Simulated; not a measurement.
# HNa, a composed functional: a self-consistent calculation at fixed positions

Program: an electronic-structure code (development build), plane waves with its own PAW datasets. The system is an isolated atom, molecule or cluster in a periodic box.

## Input

Lengths are in Å, energies in eV and positions fractional. Keys for the starting density, mixing and convergence are left out.

```yaml
crystal:
  lattice:
    - [12.785783, 0.0, 0.0]
    - [0.0, 9.609606, 0.0]
    - [0.0, 0.0, 11.160281]
  atoms:
    - { symbol: H, position: [0.914481, 0.563386, 0.514066] }
    - { symbol: Na, position: [0.778573, 0.695693, 0.4422] }
kpoints:
  mp_grid: { grid: [1, 1, 1], shift: [0.0, 0.0, 0.0] }
magnetization:
  spin_polarized: false
scf:
  occupations: { method: fermi_dirac, width: 0.0138 }
  lower_state_search: "off"
hamiltonian:
  pseudopotentials: { kind: paw }
  xc: { exchange: { pbe: 0.48, rpw86: 0.52 }, correlation: pbesol }
basis:
  ecutwfc: 420
```

## Result

- Free energy: -1507.3393 eV per cell, -753.6697 eV per atom (its zero depends on the PAW datasets)
- Energy extrapolated to zero smearing: -1507.3393 eV per cell
- Valence electrons: 10
- k-points at the start of the run: 1
- Spin: not polarised

Electrons near each atom are the smooth valence density's integral over a sphere (radii in Å: H 0.66, Na 1.40). The spheres may overlap, only waves up to 11 Å⁻¹ are summed, and the values aren't ionic charges.

| Atom | Electrons |
|---|---|
| H 1 | 0.54 |
| Na 2 | 8.15 |

Long-wave Fourier components of the smooth valence density, as its integral over the cell times exp(-iG·r), in electrons:

| h k l | d, Å | Re | Im |
|---|---|---|---|
| 1 0 0 | 12.786 | 2.80 | 8.93 |
| 0 0 1 | 11.160 | -9.17 | -2.79 |
| 0 1 0 | 9.610 | -4.10 | 8.27 |
| 1 0 1 | 8.408 | 0.17 | -8.64 |
| 1 0 -1 | 8.408 | -5.32 | -7.76 |
| 1 1 0 | 7.682 | -9.29 | -1.49 |
| 1 -1 0 | 7.682 | 6.16 | -5.23 |
| 0 1 1 | 7.282 | 6.38 | -6.73 |
| 0 1 -1 | 7.282 | 1.16 | -8.46 |
| 2 0 0 | 6.393 | -6.81 | 4.02 |
| 1 1 1 | 6.328 | 8.11 | 4.03 |
| 1 1 -1 | 6.328 | 8.99 | -1.28 |
| 1 -1 1 | 6.328 | -6.97 | 2.37 |
| 1 -1 -1 | 6.328 | -4.33 | 7.26 |

This state isn't known to be the ground state.
